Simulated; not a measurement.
# Se4In4, PBE: a self-consistent calculation at fixed positions

Program: an electronic-structure code (development build), plane waves with its own PAW datasets. The cell is strained, with displaced atoms. It was generated, and needn't be a real material.

## Input

Lengths are in Å, energies in eV and positions fractional. Keys for the starting density, mixing and convergence are left out.

```yaml
crystal:
  lattice:
    - [6.120789, 3.514404, 0.003639]
    - [-2.056967, 3.543336, -0.006034]
    - [0.018557, -2.366212, 8.559157]
  atoms:
    - { symbol: Se, position: [0.30254, 0.921874, 0.838495] }
    - { symbol: Se, position: [0.812154, 0.424894, 0.846717] }
    - { symbol: Se, position: [0.40601, 0.245355, 0.493967] }
    - { symbol: Se, position: [0.908803, 0.735888, 0.480724] }
    - { symbol: In, position: [0.007678, 0.010877, 0.007875] }
    - { symbol: In, position: [0.491233, 0.495207, 0.995013] }
    - { symbol: In, position: [0.072083, 0.165179, 0.330693] }
    - { symbol: In, position: [0.552015, 0.669183, 0.336792] }
kpoints:
  mp_grid: { grid: [3, 5, 2], shift: [0.5, 0.0, 0.5] }
magnetization:
  spin_polarized: false
scf:
  occupations: { method: fermi_dirac }
  lower_state_search: "off"
hamiltonian:
  pseudopotentials: { kind: paw }
  xc: pbe
basis:
  ecutwfc: 420
```

## Result

- Free energy: -44271.6844 eV per cell, -5533.9606 eV per atom (its zero depends on the PAW datasets)
- Energy extrapolated to zero smearing: -44271.6843 eV per cell
- Valence electrons: 116
- k-points at the start of the run: 15
- Spin: not polarised

Electrons near each atom are the smooth valence density's integral over a sphere (radii in Å: Se 1.40, In 1.40). The spheres may overlap, only waves up to 11 Å⁻¹ are summed, and the values aren't ionic charges.

| Atom | Electrons |
|---|---|
| Se 1 | 14.95 |
| Se 2 | 14.91 |
| Se 3 | 14.97 |
| Se 4 | 14.94 |
| In 5 | 11.42 |
| In 6 | 11.40 |
| In 7 | 11.45 |
| In 8 | 11.40 |

Long-wave Fourier components of the smooth valence density, as its integral over the cell times exp(-iG·r), in electrons:

| h k l | d, Å | Re | Im |
|---|---|---|---|
| 0 0 1 | 8.557 | -1.69 | 2.11 |
| 1 0 0 | 6.993 | 0.46 | -3.03 |
| 1 0 -1 | 5.814 | 1.10 | 1.12 |
| 1 0 1 | 5.088 | 1.21 | -0.99 |
| 0 0 2 | 4.278 | 24.9 | 44.2 |
| 0 1 -1 | 3.987 | -0.40 | -0.59 |
| 0 1 0 | 3.982 | -0.68 | -0.62 |
| 1 0 -2 | 3.891 | 0.19 | 0.28 |
| 1 -1 0 | 3.516 | 24.7 | -25.9 |
| 1 1 -1 | 3.504 | 25.0 | -25.5 |
| 2 0 0 | 3.497 | 20.5 | 26.0 |
| 1 0 2 | 3.448 | -0.92 | 1.05 |
| 1 -1 1 | 3.425 | 9.03 | -20.4 |
| 1 1 0 | 3.407 | 7.52 | -21.4 |

This state isn't known to be the ground state.
